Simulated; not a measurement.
# Nd2Cl2O4H4, PBE: a self-consistent calculation at fixed positions

Program: an electronic-structure code (development build), plane waves with its own PAW datasets. The cell matches entry 4315690 of the Crystallography Open Database, at 1.030 times its volume per atom.

## Input

Lengths are in Å, energies in eV and positions fractional. Keys for the starting density, mixing and convergence are left out.

```yaml
crystal:
  lattice:
    - [6.259651, 0.0, 0.0]
    - [0.0, 3.909505, 0.0]
    - [-2.721464, 0.0, 6.316734]
  atoms:
    - { symbol: Nd, position: [0.31163, 0.25, 0.13384] }
    - { symbol: Nd, position: [0.68837, 0.75, 0.86616] }
    - { symbol: Cl, position: [0.2465, 0.75, 0.4404] }
    - { symbol: Cl, position: [0.7535, 0.25, 0.5596] }
    - { symbol: O, position: [0.0995, 0.75, 0.9196] }
    - { symbol: O, position: [0.9005, 0.25, 0.0804] }
    - { symbol: H, position: [0.1131, 0.75, 0.781] }
    - { symbol: H, position: [0.8869, 0.25, 0.219] }
    - { symbol: O, position: [0.5752, 0.75, 0.1665] }
    - { symbol: O, position: [0.4248, 0.25, 0.8335] }
    - { symbol: H, position: [0.7117, 0.75, 0.3033] }
    - { symbol: H, position: [0.2883, 0.25, 0.6967] }
kpoints:
  mp_grid: { grid: [3, 5, 3], shift: [0.5, 0.5, 0.5] }
magnetization:
  spin_polarized: false
scf:
  occupations: { method: fermi_dirac }
  lower_state_search: "off"
hamiltonian:
  pseudopotentials: { kind: paw }
  xc: pbe
basis:
  ecutwfc: 420
```

## Result

- Free energy: -19165.0551 eV per cell, -1597.0879 eV per atom (its zero depends on the PAW datasets)
- Energy extrapolated to zero smearing: -19164.4213 eV per cell
- Valence electrons: 70
- k-points at the start of the run: 15
- Spin: not polarised

Electrons near each atom are the smooth valence density's integral over a sphere (radii in Å: Nd 1.40, Cl 1.28, O 0.95, H 0.66). The spheres may overlap, only waves up to 11 Å⁻¹ are summed, and the values aren't ionic charges.

| Atom | Electrons |
|---|---|
| Nd 1 | 11.41 |
| Nd 2 | 11.41 |
| Cl 3 | 6.23 |
| Cl 4 | 6.23 |
| O 5 | 5.83 |
| O 6 | 5.83 |
| H 7 | 0.99 |
| H 8 | 0.99 |
| O 9 | 5.83 |
| O 10 | 5.83 |
| H 11 | 1.00 |
| H 12 | 1.00 |

Long-wave Fourier components of the smooth valence density, as its integral over the cell times exp(-iG·r), in electrons:

| h k l | d, Å | Re | Im |
|---|---|---|---|
| 0 0 1 | 6.317 | 19.3 | 0.00 |
| 1 0 0 | 5.749 | -8.06 | 0.00 |
| 1 0 -1 | 5.461 | 6.64 | 0.00 |
| 1 0 1 | 3.601 | -6.90 | 0.00 |
| 1 0 -2 | 3.392 | 8.57 | 0.00 |
| 0 1 1 | 3.324 | -4.34 | 0.00 |
| 0 1 -1 | 3.324 | 4.34 | 0.00 |
| 1 1 0 | 3.233 | -4.51 | 0.00 |
| 1 -1 0 | 3.233 | 4.51 | 0.00 |
| 1 1 -1 | 3.179 | -4.63 | 0.00 |
| 1 -1 -1 | 3.179 | 4.63 | 0.00 |
| 0 0 2 | 3.158 | 2.56 | 0.00 |
| 2 0 -1 | 3.123 | 0.70 | 0.00 |
| 2 0 0 | 2.874 | -8.20 | 0.00 |

This state isn't known to be the ground state.
